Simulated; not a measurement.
# LuFe2O4, PBE: a self-consistent calculation at fixed positions

Program: an electronic-structure code (development build), plane waves with its own PAW datasets. The cell matches entry 9007824 of the Crystallography Open Database, at 1.004 times its volume per atom.

## Input

Lengths are in Å, energies in eV and positions fractional. Keys for the starting density, mixing and convergence are left out.

```yaml
crystal:
  lattice:
    - [3.444771, 0.0, 0.0]
    - [-1.722386, 2.983262, 0.0]
    - [0.0, -1.988838, 8.436886]
  atoms:
    - { symbol: Lu, position: [0.0, 0.0, 0.0] }
    - { symbol: Fe, position: [0.21518, 0.43036, 0.64554] }
    - { symbol: Fe, position: [0.78482, 0.56964, 0.35446] }
    - { symbol: O, position: [0.1281, 0.2562, 0.3843] }
    - { symbol: O, position: [0.8719, 0.7438, 0.6157] }
    - { symbol: O, position: [0.2926, 0.5852, 0.8778] }
    - { symbol: O, position: [0.7074, 0.4148, 0.1222] }
kpoints:
  mp_grid: { grid: [6, 6, 2], shift: [0.0, 0.0, 0.5] }
magnetization:
  spin_polarized: false
scf:
  occupations: { method: fermi_dirac }
  lower_state_search: "off"
hamiltonian:
  pseudopotentials: { kind: paw }
  xc: pbe
basis:
  ecutwfc: 420
```

## Result

- Free energy: -25964.6666 eV per cell, -3709.2381 eV per atom (its zero depends on the PAW datasets)
- Energy extrapolated to zero smearing: -25964.4960 eV per cell
- Valence electrons: 81
- k-points at the start of the run: 21
- Spin: not polarised

Electrons near each atom are the smooth valence density's integral over a sphere (radii in Å: Lu 1.40, Fe 1.40, O 0.95). The spheres may overlap, only waves up to 11 Å⁻¹ are summed, and the values aren't ionic charges.

| Atom | Electrons |
|---|---|
| Lu 1 | 23.11 |
| Fe 2 | 15.86 |
| Fe 3 | 15.86 |
| O 4 | 5.60 |
| O 5 | 5.60 |
| O 6 | 5.74 |
| O 7 | 5.74 |

Long-wave Fourier components of the smooth valence density, as its integral over the cell times exp(-iG·r), in electrons:

| h k l | d, Å | Re | Im |
|---|---|---|---|
| 0 0 1 | 8.437 | 4.70 | 0.00 |
| 0 0 2 | 4.218 | 15.0 | 0.00 |
| 0 1 -1 | 2.963 | 25.7 | 0.00 |
| 1 0 0 | 2.963 | 25.7 | 0.00 |
| 1 -1 0 | 2.963 | 25.7 | 0.00 |
| 0 1 0 | 2.904 | -11.3 | 0.00 |
| 1 0 -1 | 2.904 | -11.3 | 0.00 |
| 1 -1 1 | 2.904 | -11.3 | 0.00 |
| 0 0 3 | 2.812 | 35.8 | 0.00 |
| 1 0 1 | 2.698 | 25.6 | 0.00 |
| 1 -1 -1 | 2.698 | 25.6 | 0.00 |
| 0 1 -2 | 2.698 | 25.6 | 0.00 |
| 0 1 1 | 2.570 | 21.1 | 0.00 |
| 1 0 -2 | 2.570 | 21.1 | 0.00 |

This state isn't known to be the ground state.
